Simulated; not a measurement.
# S4Li2Zr2, a composed functional: a self-consistent calculation at fixed positions

Program: an electronic-structure code (development build), plane waves with its own PAW datasets. The cell is a known structure type with other elements put in, then strained and with its atoms displaced. It was generated, and needn't be a real material.

## Input

Lengths are in Å, energies in eV and positions fractional. Keys for the starting density, mixing and convergence are left out.

```yaml
crystal:
  lattice:
    - [1.770252, 2.884545, 0.035244]
    - [-1.574158, 2.77133, -0.039005]
    - [0.287541, -0.008409, 12.599001]
  atoms:
    - { symbol: S, position: [0.291479, 0.431247, 0.132454] }
    - { symbol: S, position: [0.623225, 0.591646, 0.609836] }
    - { symbol: S, position: [0.35793, 0.331387, 0.362057] }
    - { symbol: S, position: [0.66346, 0.634051, 0.875204] }
    - { symbol: Li, position: [0.996473, 0.078819, 0.986938] }
    - { symbol: Li, position: [0.067955, 0.953811, 0.501227] }
    - { symbol: Zr, position: [0.016614, 0.017216, 0.269394] }
    - { symbol: Zr, position: [0.987091, 0.994381, 0.752056] }
kpoints:
  mp_grid: { grid: [6, 6, 2], shift: [0.0, 0.5, 0.5] }
magnetization:
  spin_polarized: false
scf:
  occupations: { method: fermi_dirac, width: 0.0538 }
  lower_state_search: "off"
hamiltonian:
  pseudopotentials: { kind: paw }
  xc: { exchange: { slater: 0.37, rpbe: 0.63 }, correlation: pbe }
basis:
  ecutwfc: 420
```

## Result

- Free energy: -12223.6308 eV per cell, -1527.9539 eV per atom (its zero depends on the PAW datasets)
- Energy extrapolated to zero smearing: -12223.6093 eV per cell
- Valence electrons: 54
- k-points at the start of the run: 36
- Spin: not polarised

Electrons near each atom are the smooth valence density's integral over a sphere (radii in Å: S 1.32, Li 1.40, Zr 1.40). The spheres may overlap, only waves up to 11 Å⁻¹ are summed, and the values aren't ionic charges.

| Atom | Electrons |
|---|---|
| S 1 | 5.51 |
| S 2 | 5.52 |
| S 3 | 6.04 |
| S 4 | 5.70 |
| Li 5 | 3.14 |
| Li 6 | 3.29 |
| Zr 7 | 10.97 |
| Zr 8 | 10.42 |

Long-wave Fourier components of the smooth valence density, as the integral over the cell of the density times exp(-iG·r), in electrons:

| h k l | d, Å | Re | Im |
|---|---|---|---|
| 0 0 1 | 12.589 | -1.46 | -0.57 |
| 0 0 2 | 6.295 | -14.9 | 3.02 |
| 0 0 3 | 4.197 | 1.82 | 2.04 |
| 0 0 4 | 3.147 | 4.40 | -4.25 |
| 1 0 0 | 2.962 | 9.76 | -1.38 |
| 1 0 1 | 2.908 | -6.45 | 0.50 |
| 1 0 -1 | 2.859 | 7.41 | 0.91 |
| 1 1 0 | 2.823 | 12.9 | -1.66 |
| 0 1 0 | 2.790 | 7.41 | -0.79 |
| 1 1 -1 | 2.757 | -5.86 | -1.12 |
| 1 1 1 | 2.752 | 3.18 | 0.91 |
| 0 1 -1 | 2.747 | 3.82 | -0.64 |
| 1 0 2 | 2.721 | -7.74 | 1.52 |
| 0 1 1 | 2.701 | -5.65 | -0.14 |

This state isn't known to be the ground state.
